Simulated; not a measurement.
# Mn2Br6Cs2, r2SCAN +U: a self-consistent calculation at fixed positions

Program: an electronic-structure code (development build), plane waves with its own PAW datasets. The cell is strained, with displaced atoms. It was generated, and needn't be a real material.

## Input

Lengths are in Å, energies in eV and positions fractional. Keys for the starting density, mixing and convergence are left out.

```yaml
crystal:
  lattice:
    - [3.840897, 6.538091, 0.185001]
    - [-3.935921, 6.592954, 0.23564]
    - [-0.043333, 0.207822, 6.218351]
  atoms:
    - { symbol: Mn, position: [0.996906, 0.987266, 0.001528] }
    - { symbol: Mn, position: [0.009051, 0.981599, 0.512538] }
    - { symbol: Br, position: [0.151647, 0.149952, 0.254185] }
    - { symbol: Br, position: [0.857231, 0.287649, 0.756052] }
    - { symbol: Br, position: [0.672867, 0.168918, 0.250979] }
    - { symbol: Br, position: [0.852606, 0.843917, 0.748998] }
    - { symbol: Br, position: [0.158897, 0.696822, 0.261986] }
    - { symbol: Br, position: [0.318342, 0.832192, 0.753672] }
    - { symbol: Cs, position: [0.324835, 0.332572, 0.781958] }
    - { symbol: Cs, position: [0.673605, 0.668023, 0.24177] }
kpoints:
  mp_grid: { grid: [3, 3, 3], shift: [0.0, 0.0, 0.5] }
magnetization:
  spin_polarized: false
scf:
  occupations: { method: methfessel_paxton, width: 0.1412 }
  lower_state_search: "off"
hamiltonian:
  pseudopotentials: { kind: paw }
  xc: r2scan
  hubbard:
    projectors: all-electron-ortho-atomic
    sites: [{ species: Mn, l: d, u_eff: 3.48 }]
basis:
  ecutwfc: 500
```

## Result

- Free energy: -35942.4652 eV per cell, -3594.2465 eV per atom (its zero depends on the PAW datasets)
- Energy extrapolated to zero smearing: -35942.4658 eV per cell
- Valence electrons: 90
- k-points at the start of the run: 14
- Spin: not polarised

Electrons near each atom are the smooth valence density's integral over a sphere (radii in Å: Mn 1.40, Br 1.40, Cs 1.40). The spheres may overlap, only waves up to 11 Å⁻¹ are summed, and the values aren't ionic charges.

| Atom | Electrons |
|---|---|
| Mn 1 | 14.22 |
| Mn 2 | 14.29 |
| Br 3 | 6.16 |
| Br 4 | 6.17 |
| Br 5 | 6.12 |
| Br 6 | 6.23 |
| Br 7 | 6.19 |
| Br 8 | 6.15 |
| Cs 9 | 6.67 |
| Cs 10 | 6.67 |

Eigenvalues of the Hubbard occupation matrices (for one spin):

- Mn 1 3d: 0.14 0.17 0.56 0.99 0.99
- Mn 2 3d: 0.14 0.20 0.51 0.99 0.99

Long-wave Fourier components of the smooth valence density, as the integral over the cell of the density times exp(-iG·r), in electrons:

| h k l | d, Å | Re | Im |
|---|---|---|---|
| 0 1 0 | 6.728 | 29.7 | 2.57 |
| 1 0 0 | 6.648 | 29.6 | -1.14 |
| 1 1 0 | 6.554 | 29.7 | 2.25 |
| 0 0 1 | 6.208 | 1.42 | 0.80 |
| 0 1 1 | 4.667 | 1.45 | -0.26 |
| 1 1 1 | 4.662 | -3.21 | 1.78 |
| 1 0 1 | 4.588 | 1.78 | 2.38 |
| 1 0 -1 | 4.488 | -3.20 | -1.05 |
| 0 1 -1 | 4.465 | -2.42 | -2.61 |
| 1 1 -1 | 4.367 | 1.60 | -0.34 |
| 1 -1 0 | 3.888 | 24.2 | -2.44 |
| 1 2 0 | 3.832 | 24.3 | 3.75 |
| 2 1 0 | 3.787 | 23.9 | 0.70 |
| 0 2 0 | 3.364 | 5.93 | 3.65 |

This state isn't known to be the ground state. Spin polarisation was switched off, and a magnetic state may lie much lower.
